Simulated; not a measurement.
# P2Mn2K2, PBE +U: a self-consistent calculation at fixed positions

Program: an electronic-structure code (development build), plane waves with its own PAW datasets. The cell is a crystal's, with a point defect. It was generated, and needn't be a real material.

## Input

Lengths are in Å, energies in eV and positions fractional. Keys for the starting density, mixing and convergence are left out.

```yaml
crystal:
  lattice:
    - [4.371808, 0.013387, -0.003639]
    - [0.013387, 4.207836, 0.082174]
    - [-0.006528, 0.147395, 7.657769]
  atoms:
    - { symbol: P, position: [0.994251, 0.994924, 0.989452] }
    - { symbol: Mn, position: [0.477833, 0.515388, 0.008804], spin: 4.5 }
    - { symbol: K, position: [0.47499, 0.987522, 0.645233] }
    - { symbol: K, position: [0.993151, 0.461216, 0.374726] }
    - { symbol: P, position: [0.482458, 0.047868, 0.188307] }
    - { symbol: Mn, position: [0.96905, 0.488252, 0.809852], spin: 4.5 }
kpoints:
  mp_grid: { grid: [4, 4, 3], shift: [0.5, 0.0, 0.5] }
magnetization:
  spin_polarized: true
scf:
  occupations: { method: fermi_dirac }
hamiltonian:
  pseudopotentials: { kind: paw }
  xc: pbe
  hubbard:
    sites: [{ species: Mn, l: d, u_eff: 5.78 }]
    projectors: all-electron-ortho-atomic
basis:
  ecutwfc: 420
```

## Result

- Free energy: -12379.5628 eV per cell, -2063.2605 eV per atom (its zero depends on the PAW datasets)
- Energy extrapolated to zero smearing: -12379.5211 eV per cell
- Valence electrons: 58
- k-points at the start of the run: 24
- Spin: collinear
- Total spin moment of the cell: about 0.4 μB

Electrons near each atom are the smooth valence density's integral over a sphere (radii in Å: P 1.39, Mn 1.40, K 1.40). The spheres may overlap, only waves up to 11 Å⁻¹ are summed, and the values aren't ionic charges. The spin moments are the program's own, from other spheres that don't overlap.

| Atom | Electrons | Spin moment, μB |
|---|---|---|
| P 1 | 4.42 | -0.05 |
| Mn 2 | 14.05 | -4.24 |
| K 3 | 7.92 | 0.04 |
| K 4 | 7.88 | 0.01 |
| P 5 | 4.45 | 0.07 |
| Mn 6 | 14.06 | 4.33 |

Long-wave Fourier components of the smooth valence density, as its integral over the cell times exp(-iG·r), in electrons:

| h k l | d, Å | Re | Im |
|---|---|---|---|
| 0 0 1 | 7.653 | 14.5 | 9.19 |
| 1 0 0 | 4.372 | -0.15 | -0.32 |
| 0 1 0 | 4.205 | -18.0 | -1.58 |
| 0 0 2 | 3.827 | 2.00 | 5.37 |
| 1 0 -1 | 3.799 | -4.72 | -5.31 |
| 1 0 1 | 3.793 | -7.77 | 4.50 |
| 0 1 1 | 3.748 | -13.0 | -2.20 |
| 0 1 -1 | 3.627 | -10.4 | 4.72 |
| 1 1 0 | 3.040 | -9.46 | -4.44 |
| 1 -1 0 | 3.021 | -10.1 | 1.02 |
| 0 1 2 | 2.887 | -1.50 | -14.2 |
| 1 0 -2 | 2.882 | -10.5 | -21.0 |
| 1 0 2 | 2.877 | -15.6 | 16.2 |
| 1 1 1 | 2.852 | 16.2 | -6.96 |

This state isn't known to be the ground state.
